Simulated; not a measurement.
# Pd2Al2Au2, HSE06: a self-consistent calculation at fixed positions

Program: an electronic-structure code (development build), plane waves with its own PAW datasets. The cell is a known structure type with other elements put in, at an estimated volume. It was generated, and needn't be a real material.

## Input

Lengths are in Å, energies in eV and positions fractional. Keys for the starting density, mixing and convergence are left out.

```yaml
crystal:
  lattice:
    - [-2.068642, 3.385986, 3.523053]
    - [4.137283, 0.0, 0.0]
    - [2.068642, 3.385986, -3.523053]
  atoms:
    - { symbol: Pd, position: [0.5913, 0.5913, 0.4087] }
    - { symbol: Pd, position: [0.2201, 0.7201, 0.7799] }
    - { symbol: Al, position: [0.64643, 0.32323, 0.99997] }
    - { symbol: Al, position: [3.0e-05, 0.32323, 0.35357] }
    - { symbol: Au, position: [0.2028, 0.0, 0.2028] }
    - { symbol: Au, position: [0.7972, 0.0, 0.7972] }
kpoints:
  mp_grid: { grid: [2, 3, 2], shift: [0, 0, 0] }
magnetization:
  spin_polarized: false
scf:
  occupations: { method: fermi_dirac }
hamiltonian:
  pseudopotentials: { kind: paw }
  xc: hse06
basis:
  ecutwfc: 420
```

## Result

The hybrid ran on the mesh above. Its free energy and density were then corrected to a 4×5×4 mesh, by adding the change that a PBE run showed between the two meshes.

- Free energy: -41332.8178 eV per cell, -6888.8030 eV per atom (its zero depends on the PAW datasets)
- Valence electrons: 80
- k-points at the start of the run: 6
- Spin: not polarised

Electrons near each atom are the smooth valence density's integral over a sphere (radii in Å: Pd 1.40, Al 1.40, Au 1.40). The spheres may overlap, only waves up to 11 Å⁻¹ are summed, and the values aren't ionic charges.

| Atom | Electrons |
|---|---|
| Pd 1 | 17.19 |
| Pd 2 | 17.19 |
| Al 3 | 2.49 |
| Al 4 | 2.49 |
| Au 5 | 18.11 |
| Au 6 | 18.11 |

Long-wave Fourier components of the smooth valence density, as its integral over the cell times exp(-iG·r), in electrons:

| h k l | d, Å | Re | Im |
|---|---|---|---|
| 1 0 0 | 4.883 | -0.15 | -5.41 |
| 0 0 1 | 4.883 | -0.15 | 5.41 |
| 1 -1 -1 | 3.568 | 12.4 | 18.5 |
| 0 1 0 | 3.568 | 12.4 | 18.5 |
| 0 1 1 | 3.530 | 6.96 | 0.00 |
| 1 -1 0 | 3.530 | 6.96 | 0.00 |
| 1 0 -1 | 3.523 | 18.7 | -15.4 |
| 1 0 1 | 3.386 | 3.27 | 0.00 |
| 2 -1 -1 | 2.494 | 18.9 | -5.43 |
| 1 -1 -2 | 2.494 | 18.9 | -5.43 |
| 0 1 -1 | 2.494 | 18.9 | -5.44 |
| 1 1 0 | 2.494 | 18.9 | -5.44 |
| 2 -1 0 | 2.456 | -25.6 | 14.8 |
| 0 1 2 | 2.456 | -25.6 | -14.8 |

This state isn't known to be the ground state.
